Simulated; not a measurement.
# Pb6Sr4, r2SCAN: a self-consistent calculation at fixed positions

Program: an electronic-structure code (development build), plane waves with its own PAW datasets. The cell is strained, with displaced atoms. It was generated, and needn't be a real material.

## Input

Lengths are in Å, energies in eV and positions fractional. Keys for the starting density, mixing and convergence are left out.

```yaml
crystal:
  lattice:
    - [7.893488, -0.08258, -0.021702]
    - [-0.08258, 8.061629, 0.090515]
    - [-0.012666, 0.052825, 4.94231]
  atoms:
    - { symbol: Pb, position: [0.350302, 0.883405, 0.486061] }
    - { symbol: Pb, position: [0.093584, 0.379431, 0.569375] }
    - { symbol: Pb, position: [0.623277, 0.144769, 0.47881] }
    - { symbol: Pb, position: [0.84636, 0.588307, 0.522093] }
    - { symbol: Pb, position: [0.0084, 0.998232, 0.499442] }
    - { symbol: Pb, position: [0.493587, 0.481605, 0.529903] }
    - { symbol: Sr, position: [0.164587, 0.655584, 0.000731] }
    - { symbol: Sr, position: [0.334825, 0.18241, 0.009055] }
    - { symbol: Sr, position: [0.834933, 0.328671, 0.998757] }
    - { symbol: Sr, position: [0.654199, 0.787704, 0.985421] }
kpoints:
  mp_grid: { grid: [3, 3, 4], shift: [0.5, 0.5, 0.5] }
magnetization:
  spin_polarized: false
scf:
  occupations: { method: fermi_dirac }
  lower_state_search: "off"
hamiltonian:
  pseudopotentials: { kind: paw }
  xc: r2scan
basis:
  ecutwfc: 500
```

## Result

- Free energy: -85749.5184 eV per cell, -8574.9518 eV per atom (its zero depends on the PAW datasets)
- Energy extrapolated to zero smearing: -85749.4356 eV per cell
- Valence electrons: 124
- k-points at the start of the run: 18
- Spin: not polarised

Electrons near each atom are the smooth valence density's integral over a sphere (radii in Å: Pb 1.40, Sr 1.40). The spheres may overlap, only waves up to 11 Å⁻¹ are summed, and the values aren't ionic charges.

| Atom | Electrons |
|---|---|
| Pb 1 | 12.21 |
| Pb 2 | 12.34 |
| Pb 3 | 12.20 |
| Pb 4 | 12.35 |
| Pb 5 | 12.05 |
| Pb 6 | 12.12 |
| Sr 7 | 8.05 |
| Sr 8 | 8.05 |
| Sr 9 | 8.14 |
| Sr 10 | 8.01 |

Long-wave Fourier components of the smooth valence density, as the integral over the cell of the density times exp(-iG·r), in electrons:

| h k l | d, Å | Re | Im |
|---|---|---|---|
| 0 1 0 | 8.059 | -6.05 | -4.84 |
| 1 0 0 | 7.892 | 0.76 | 0.53 |
| 1 -1 0 | 5.698 | -8.73 | -5.66 |
| 1 1 0 | 5.581 | -4.07 | -6.78 |
| 0 0 1 | 4.941 | -35.5 | 5.97 |
| 0 1 1 | 4.254 | -0.11 | -4.49 |
| 1 0 -1 | 4.198 | -1.32 | -5.03 |
| 1 0 1 | 4.179 | -0.06 | 2.42 |
| 0 1 -1 | 4.172 | -2.26 | 10.7 |
| 0 2 0 | 4.029 | 7.41 | 1.31 |
| 2 0 0 | 3.946 | 5.73 | -0.81 |
| 1 -1 -1 | 3.769 | 1.12 | 2.53 |
| 1 1 1 | 3.721 | -7.46 | -0.83 |
| 1 -1 1 | 3.698 | -5.60 | 8.20 |

This state isn't known to be the ground state.
